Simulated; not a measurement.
# Ga4S4, r2SCAN: a self-consistent calculation at fixed positions

Program: an electronic-structure code (development build), plane waves with its own PAW datasets. The cell is a known structure type with other elements put in, then strained and with its atoms displaced. It was generated, and needn't be a real material.

## Input

Lengths are in Å, energies in eV and positions fractional. Keys for the starting density, mixing and convergence are left out.

```yaml
crystal:
  lattice:
    - [3.565661, -0.011759, 0.005076]
    - [-1.793014, 3.079406, -0.070608]
    - [0.021548, -0.333686, 14.952278]
  atoms:
    - { symbol: Ga, position: [0.34714, 0.708582, 0.895544] }
    - { symbol: Ga, position: [0.654657, 0.372339, 0.38964] }
    - { symbol: Ga, position: [0.310557, 0.610334, 0.590164] }
    - { symbol: Ga, position: [0.594822, 0.312743, 0.095996] }
    - { symbol: S, position: [0.299426, 0.656256, 0.175381] }
    - { symbol: S, position: [0.669161, 0.29654, 0.672941] }
    - { symbol: S, position: [0.378108, 0.6721, 0.317016] }
    - { symbol: S, position: [0.742977, 0.385292, 0.841864] }
kpoints:
  mp_grid: { grid: [6, 6, 2], shift: [0.0, 0.5, 0.0] }
magnetization:
  spin_polarized: false
scf:
  occupations: { method: fermi_dirac }
  lower_state_search: "off"
hamiltonian:
  pseudopotentials: { kind: paw }
  xc: r2scan
basis:
  ecutwfc: 500
```

## Result

- Free energy: -18783.9194 eV per cell, -2347.9899 eV per atom (its zero depends on the PAW datasets)
- Energy extrapolated to zero smearing: -18783.8815 eV per cell
- Valence electrons: 76
- k-points at the start of the run: 36
- Spin: not polarised

Electrons near each atom are the smooth valence density's integral over a sphere (radii in Å: Ga 1.40, S 1.32). The spheres may overlap, only waves up to 11 Å⁻¹ are summed, and the values aren't ionic charges.

| Atom | Electrons |
|---|---|
| Ga 1 | 12.47 |
| Ga 2 | 12.19 |
| Ga 3 | 11.96 |
| Ga 4 | 12.05 |
| S 5 | 5.59 |
| S 6 | 5.39 |
| S 7 | 5.68 |
| S 8 | 5.67 |

Long-wave Fourier components of the smooth valence density, as the integral over the cell of the density times exp(-iG·r), in electrons:

| h k l | d, Å | Re | Im |
|---|---|---|---|
| 0 0 1 | 14.941 | 0.73 | -1.21 |
| 0 0 2 | 7.471 | 3.16 | 1.37 |
| 0 0 3 | 4.980 | -0.09 | 2.92 |
| 0 0 4 | 3.735 | -36.9 | -5.13 |
| 1 -1 0 | 3.092 | -18.6 | -1.56 |
| 1 0 0 | 3.075 | -25.7 | -2.55 |
| 0 1 0 | 3.071 | -25.0 | -0.13 |
| 1 -1 1 | 3.043 | -14.9 | -6.49 |
| 0 1 -1 | 3.035 | 14.8 | -0.46 |
| 1 0 -1 | 3.024 | -11.2 | -4.15 |
| 1 -1 -1 | 3.014 | 9.10 | 1.15 |
| 1 0 1 | 3.000 | 6.00 | 3.40 |
| 0 0 5 | 2.988 | -2.21 | 1.94 |
| 0 1 1 | 2.982 | -4.50 | 1.37 |

This state isn't known to be the ground state.
